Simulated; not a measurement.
# Rh3LaSi2, PBE: a self-consistent calculation at fixed positions

Program: an electronic-structure code (development build), plane waves with its own PAW datasets. The cell is a known structure type with other elements put in, at an estimated volume. It was generated, and needn't be a real material.

## Input

Lengths are in Å, energies in eV and positions fractional. Keys for the starting density, mixing and convergence are left out.

```yaml
crystal:
  lattice:
    - [2.970626, 5.14527, 0.0]
    - [-2.970626, 5.14527, 0.0]
    - [0.0, 0.0, 3.37806]
  atoms:
    - { symbol: Rh, position: [0.5, 0.5, 0.5], spin: 1, spin_axis: [0.22361, 0.3873, 0.89443] }
    - { symbol: Rh, position: [0.5, 0.0, 0.5], spin: 1, spin_axis: [0.22361, 0.3873, -0.89443] }
    - { symbol: Rh, position: [0.0, 0.5, 0.5], spin: 1, spin_axis: [0.22361, 0.3873, 0.89443] }
    - { symbol: La, position: [0.0, 0.0, 0.0] }
    - { symbol: Si, position: [0.3333, 0.3334, 0.0] }
    - { symbol: Si, position: [0.6666, 0.6667, 0.0] }
kpoints:
  mp_grid: { grid: [4, 4, 5], shift: [0.0, 0.0, 0.5] }
magnetization:
  noncollinear: true
  spin_orbit: false
scf:
  occupations: { method: cold, width: 0.2199 }
hamiltonian:
  pseudopotentials: { kind: paw }
  xc: pbe
basis:
  ecutwfc: 420
```

## Result

- Free energy: -26735.8895 eV per cell, -4455.9816 eV per atom (its zero depends on the PAW datasets)
- Energy extrapolated to zero smearing: -26735.8823 eV per cell
- Valence electrons: 70
- k-points at the start of the run: 30
- Spin: spinor wavefunctions
- Total spin moment of the cell: about (0.1, 0.1, 0.1) μB

Electrons near each atom are the smooth valence density's integral over a sphere (radii in Å: Rh 1.40, La 1.40, Si 1.40). The spheres may overlap, only waves up to 11 Å⁻¹ are summed, and the values aren't ionic charges. The spin moments are the program's own, under a smooth weight round each atom that overlaps its neighbours', so an atom can show some of a neighbour's spin and they needn't add up to the total.

| Atom | Electrons | Spin moment (x, y, z), μB |
|---|---|---|
| Rh 1 | 16.49 | 0.00, 0.00, 0.00 |
| Rh 2 | 16.49 | 0.00, 0.00, 0.00 |
| Rh 3 | 16.49 | 0.00, 0.00, 0.00 |
| La 4 | 8.20 | 0.03, 0.05, 0.04 |
| Si 5 | 3.94 | 0.00, 0.00, 0.00 |
| Si 6 | 3.94 | 0.00, 0.00, 0.00 |

Long-wave Fourier components of the smooth valence density, as its integral over the cell times exp(-iG·r), in electrons:

| h k l | d, Å | Re | Im |
|---|---|---|---|
| 0 1 0 | 5.145 | -9.53 | 0.00 |
| 1 0 0 | 5.145 | -9.53 | 0.00 |
| 1 1 0 | 5.145 | -9.53 | 0.00 |
| 0 0 1 | 3.378 | -27.5 | 0.00 |
| 1 -1 0 | 2.971 | -4.81 | 0.00 |
| 1 2 0 | 2.971 | -4.81 | 0.00 |
| 2 1 0 | 2.971 | -4.81 | 0.00 |
| 0 1 1 | 2.824 | 12.8 | 0.00 |
| 0 1 -1 | 2.824 | 12.8 | 0.00 |
| 1 0 1 | 2.824 | 12.8 | 0.00 |
| 1 0 -1 | 2.824 | 12.8 | 0.00 |
| 1 1 1 | 2.824 | 12.8 | 0.00 |
| 1 1 -1 | 2.824 | 12.8 | 0.00 |
| 0 2 0 | 2.573 | 30.0 | 0.00 |

This state isn't known to be the ground state.
